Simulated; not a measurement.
# O8Pd2Co2, PBE: a self-consistent calculation at fixed positions

Program: an electronic-structure code (development build), plane waves with its own PAW datasets. The cell is a known structure type with other elements put in, then strained and with its atoms displaced. It was generated, and needn't be a real material.

## Input

Lengths are in Å, energies in eV and positions fractional. Keys for the starting density, mixing and convergence are left out.

```yaml
crystal:
  lattice:
    - [4.547173, 0.022033, -0.011792]
    - [0.026833, 5.457617, -0.05333]
    - [-0.012504, -0.04643, 4.727789]
  atoms:
    - { symbol: O, position: [0.269954, 0.361174, 0.361064] }
    - { symbol: O, position: [0.720499, 0.376409, 0.131496] }
    - { symbol: O, position: [0.734357, 0.585743, 0.634785] }
    - { symbol: O, position: [0.288933, 0.629003, 0.885619] }
    - { symbol: Pd, position: [0.000257, 0.149635, 0.272313] }
    - { symbol: Pd, position: [0.950451, 0.844024, 0.742771] }
    - { symbol: O, position: [0.253657, 0.130965, 0.930716] }
    - { symbol: O, position: [0.781585, 0.146365, 0.539907] }
    - { symbol: O, position: [0.774779, 0.902051, 0.047264] }
    - { symbol: O, position: [0.243514, 0.869367, 0.455563] }
    - { symbol: Co, position: [0.516619, 0.684784, 0.218442] }
    - { symbol: Co, position: [0.485653, 0.311812, 0.750949] }
kpoints:
  mp_grid: { grid: [4, 4, 4], shift: [0.5, 0.5, 0.5] }
magnetization:
  spin_polarized: false
scf:
  occupations: { method: fermi_dirac }
  lower_state_search: "off"
hamiltonian:
  pseudopotentials: { kind: paw }
  xc: pbe
basis:
  ecutwfc: 420
```

## Result

- Free energy: -28716.5641 eV per cell, -2393.0470 eV per atom (its zero depends on the PAW datasets)
- Energy extrapolated to zero smearing: -28716.3679 eV per cell
- Valence electrons: 118
- k-points at the start of the run: 32
- Spin: not polarised

Electrons near each atom are the smooth valence density's integral over a sphere (radii in Å: O 0.95, Pd 1.40, Co 1.39). The spheres may overlap, only waves up to 11 Å⁻¹ are summed, and the values aren't ionic charges.

| Atom | Electrons |
|---|---|
| O 1 | 5.67 |
| O 2 | 5.61 |
| O 3 | 5.66 |
| O 4 | 5.54 |
| Pd 5 | 19.36 |
| Pd 6 | 18.80 |
| O 7 | 5.70 |
| O 8 | 5.97 |
| O 9 | 5.91 |
| O 10 | 5.65 |
| Co 11 | 17.13 |
| Co 12 | 17.60 |

Long-wave Fourier components of the smooth valence density, as its integral over the cell times exp(-iG·r), in electrons:

| h k l | d, Å | Re | Im |
|---|---|---|---|
| 0 1 0 | 5.457 | 5.08 | -2.18 |
| 0 0 1 | 4.727 | 0.60 | 0.49 |
| 1 0 0 | 4.547 | -2.29 | 4.44 |
| 0 1 -1 | 3.608 | -0.15 | 4.62 |
| 0 1 1 | 3.539 | -3.41 | 3.62 |
| 1 1 0 | 3.510 | 23.8 | 0.82 |
| 1 -1 0 | 3.477 | 31.7 | 1.14 |
| 1 0 -1 | 3.285 | -5.05 | 0.76 |
| 1 0 1 | 3.269 | -7.08 | -0.83 |
| 1 1 -1 | 2.841 | 35.2 | 4.35 |
| 1 -1 1 | 2.812 | 39.7 | 4.09 |
| 1 1 1 | 2.796 | -41.8 | -2.36 |
| 1 -1 -1 | 2.789 | -32.1 | 0.35 |
| 0 2 0 | 2.728 | -22.8 | -0.25 |

This state isn't known to be the ground state.
